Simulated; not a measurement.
# C2BPSeH8, PBE: a self-consistent calculation at fixed positions

Program: an electronic-structure code (development build), plane waves with its own PAW datasets. The system is an isolated atom, molecule or cluster in a periodic box.

## Input

Lengths are in Å, energies in eV and positions fractional. Keys for the starting density, mixing and convergence are left out.

```yaml
crystal:
  lattice:
    - [12.819712, 0.0, 0.0]
    - [0.0, 12.278865, 0.0]
    - [0.0, 0.0, 13.47593]
  atoms:
    - { symbol: C, position: [0.399148996, 0.528927869, 0.608999343] }
    - { symbol: B, position: [0.505387314, 0.522405012, 0.550603365] }
    - { symbol: C, position: [0.587811908, 0.429776967, 0.56885652] }
    - { symbol: P, position: [0.535813374, 0.62819304, 0.448830984] }
    - { symbol: Se, position: [0.572344318, 0.515350841, 0.320561827] }
    - { symbol: H, position: [0.336970821, 0.489784203, 0.568605741] }
    - { symbol: H, position: [0.374497477, 0.618591375, 0.622897665] }
    - { symbol: H, position: [0.406076868, 0.491658667, 0.679438173] }
    - { symbol: H, position: [0.590404501, 0.413617821, 0.645482371] }
    - { symbol: H, position: [0.562008792, 0.35181336, 0.532653484] }
    - { symbol: H, position: [0.663029179, 0.450719266, 0.546543943] }
    - { symbol: H, position: [0.640835359, 0.64818664, 0.473751948] }
    - { symbol: H, position: [0.561547323, 0.409954584, 0.38050022] }
kpoints:
  mp_grid: { grid: [1, 1, 1], shift: [0.0, 0.0, 0.0] }
magnetization:
  spin_polarized: false
scf:
  occupations: { method: fermi_dirac }
  lower_state_search: "off"
hamiltonian:
  pseudopotentials: { kind: paw }
  xc: pbe
basis:
  ecutwfc: 420
```

## Result

- Free energy: -7010.1289 eV per cell, -539.2407 eV per atom (its zero depends on the PAW datasets)
- Energy extrapolated to zero smearing: -7010.1289 eV per cell
- Valence electrons: 40
- k-points at the start of the run: 1
- Spin: not polarised

Electrons near each atom are the smooth valence density's integral over a sphere (radii in Å: C 1.06, B 1.15, P 1.39, Se 1.40, H 0.66). The spheres may overlap, only waves up to 11 Å⁻¹ are summed, and the values aren't ionic charges.

| Atom | Electrons |
|---|---|
| C 1 | 4.57 |
| B 2 | 3.36 |
| C 3 | 4.66 |
| P 4 | 4.94 |
| Se 5 | 15.14 |
| H 6 | 0.87 |
| H 7 | 0.79 |
| H 8 | 0.91 |
| H 9 | 0.92 |
| H 10 | 0.82 |
| H 11 | 0.93 |
| H 12 | 0.75 |
| H 13 | 0.66 |

Long-wave Fourier components of the smooth valence density, as its integral over the cell times exp(-iG·r), in electrons:

| h k l | d, Å | Re | Im |
|---|---|---|---|
| 0 0 1 | 13.476 | -26.6 | -8.37 |
| 1 0 0 | 12.820 | -33.7 | 8.50 |
| 0 1 0 | 12.279 | -35.3 | 3.65 |
| 1 0 1 | 9.288 | 30.1 | 3.10 |
| 1 0 -1 | 9.288 | 14.4 | -13.0 |
| 0 1 1 | 9.076 | 25.3 | 5.38 |
| 0 1 -1 | 9.076 | 20.2 | -10.6 |
| 1 1 0 | 8.867 | 30.4 | -10.6 |
| 1 -1 0 | 8.867 | 29.0 | -4.14 |
| 1 1 1 | 7.408 | -29.4 | 0.57 |
| 1 1 -1 | 7.408 | -9.86 | 12.1 |
| 1 -1 1 | 7.408 | -23.5 | -7.96 |
| 1 -1 -1 | 7.408 | -13.1 | 11.2 |
| 0 0 2 | 6.738 | 1.38 | 3.23 |

This state isn't known to be the ground state.
